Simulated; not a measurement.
# SeY, a composed functional: a self-consistent calculation at fixed positions

Program: an electronic-structure code (development build), plane waves with its own PAW datasets. The cell matches entry 1538958 of the Crystallography Open Database, at 1.012 times its volume per atom.

## Input

Lengths are in Å, energies in eV and positions fractional. Keys for the starting density, mixing and convergence are left out.

```yaml
crystal:
  lattice:
    - [0.0, 2.86335223, 2.86335223]
    - [2.86335223, 0.0, 2.86335223]
    - [2.86335223, 2.86335223, 0.0]
  atoms:
    - { symbol: Se, position: [0.0, 0.0, 0.0] }
    - { symbol: "Y", position: [0.5, 0.5, 0.5] }
kpoints:
  mp_grid: { grid: [5, 5, 5], shift: [0.0, 0.0, 0.0] }
magnetization:
  spin_polarized: false
scf:
  occupations: { method: fermi_dirac }
  lower_state_search: "off"
hamiltonian:
  pseudopotentials: { kind: paw }
  xc: { exchange: { rpw86: 0.17, slater: 0.83 }, correlation: lda }
basis:
  ecutwfc: 420
```

## Result

- Free energy: -9190.8428 eV per cell, -4595.4214 eV per atom (its zero depends on the PAW datasets)
- Energy extrapolated to zero smearing: -9190.8239 eV per cell
- Valence electrons: 27
- k-points at the start of the run: 10
- Spin: not polarised

Electrons near each atom are the smooth valence density's integral over a sphere (radii in Å: Se 1.40, Y 1.40). The spheres may overlap, only waves up to 11 Å⁻¹ are summed, and the values aren't ionic charges.

| Atom | Electrons |
|---|---|
| Se 1 | 15.26 |
| Y 2 | 8.91 |

Long-wave Fourier components of the smooth valence density, as its integral over the cell times exp(-iG·r), in electrons:

| h k l | d, Å | Re | Im |
|---|---|---|---|
| 1 1 1 | 3.306 | 5.77 | 0.00 |
| 0 1 0 | 3.306 | 5.77 | 0.00 |
| 1 0 0 | 3.306 | 5.77 | 0.00 |
| 0 0 1 | 3.306 | 5.77 | 0.00 |
| 0 1 1 | 2.863 | 15.5 | 0.00 |
| 1 0 1 | 2.863 | 15.5 | 0.00 |
| 1 1 0 | 2.863 | 15.5 | 0.00 |
| 0 1 -1 | 2.025 | 10.8 | 0.00 |
| 1 0 -1 | 2.025 | 10.8 | 0.00 |
| 1 1 2 | 2.025 | 10.8 | 0.00 |
| 1 2 1 | 2.025 | 10.8 | 0.00 |
| 1 -1 0 | 2.025 | 10.8 | 0.00 |
| 2 1 1 | 2.025 | 10.8 | 0.00 |
| 2 2 1 | 1.727 | 4.60 | 0.00 |

This state isn't known to be the ground state.
